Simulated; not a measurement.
# PdCs2I6, PBE: a self-consistent calculation at fixed positions

Program: an electronic-structure code (development build), plane waves with its own PAW datasets. The cell is disordered. It was generated, and needn't be a real material.

## Input

Lengths are in Å, energies in eV and positions fractional. Keys for the starting density, mixing and convergence are left out.

```yaml
crystal:
  lattice:
    - [7.156871, -1.511124, -0.445558]
    - [-0.017191, 7.201319, 0.390118]
    - [0.539512, 0.09421, 7.56159]
  atoms:
    - { symbol: Pd, position: [0.992569, 0.936771, 0.568605] }
    - { symbol: Cs, position: [0.280301, 0.374001, 0.321094] }
    - { symbol: Cs, position: [0.230485, 0.881389, 0.002976] }
    - { symbol: I, position: [0.544153, 0.279767, 0.727978] }
    - { symbol: I, position: [0.754803, 0.984432, 0.904973] }
    - { symbol: I, position: [0.755623, 0.454955, 0.050432] }
    - { symbol: I, position: [0.506023, 0.80501, 0.591504] }
    - { symbol: I, position: [0.788099, 0.552652, 0.44079] }
    - { symbol: I, position: [0.043699, 0.448644, 0.746806] }
kpoints:
  mp_grid: { grid: [3, 3, 3], shift: [0.0, 0.0, 0.0] }
magnetization:
  spin_polarized: false
scf:
  occupations: { method: fermi_dirac }
  lower_state_search: "off"
hamiltonian:
  pseudopotentials: { kind: paw }
  xc: pbe
basis:
  ecutwfc: 420
```

## Result

- Free energy: -63392.1374 eV per cell, -7043.5708 eV per atom (its zero depends on the PAW datasets)
- Energy extrapolated to zero smearing: -63391.9675 eV per cell
- Valence electrons: 138
- k-points at the start of the run: 14
- Spin: not polarised

Electrons near each atom are the smooth valence density's integral over a sphere (radii in Å: Pd 1.40, Cs 1.40, I 1.40). The spheres may overlap, only waves up to 11 Å⁻¹ are summed, and the values aren't ionic charges.

| Atom | Electrons |
|---|---|
| Pd 1 | 16.91 |
| Cs 2 | 6.68 |
| Cs 3 | 6.68 |
| I 4 | 15.07 |
| I 5 | 15.04 |
| I 6 | 15.00 |
| I 7 | 15.03 |
| I 8 | 15.00 |
| I 9 | 15.07 |

Long-wave Fourier components of the smooth valence density, as its integral over the cell times exp(-iG·r), in electrons:

| h k l | d, Å | Re | Im |
|---|---|---|---|
| 0 0 1 | 7.563 | -13.4 | 38.0 |
| 1 0 0 | 7.161 | 5.39 | 32.9 |
| 0 1 0 | 7.032 | -10.5 | 2.95 |
| 1 -1 0 | 5.653 | -2.59 | -13.1 |
| 0 1 1 | 5.337 | 5.40 | -2.27 |
| 1 0 1 | 5.255 | -5.94 | 6.26 |
| 1 0 -1 | 5.147 | 2.54 | 8.52 |
| 0 1 -1 | 4.981 | -3.55 | -28.2 |
| 1 -1 -1 | 4.615 | -4.73 | 11.9 |
| 1 1 0 | 4.557 | -2.74 | -4.40 |
| 1 -1 1 | 4.446 | -29.7 | -9.17 |
| 1 1 1 | 4.007 | -12.8 | 5.73 |
| 1 1 -1 | 3.807 | 22.0 | 7.34 |
| 0 0 2 | 3.782 | 14.7 | -9.58 |

This state isn't known to be the ground state.
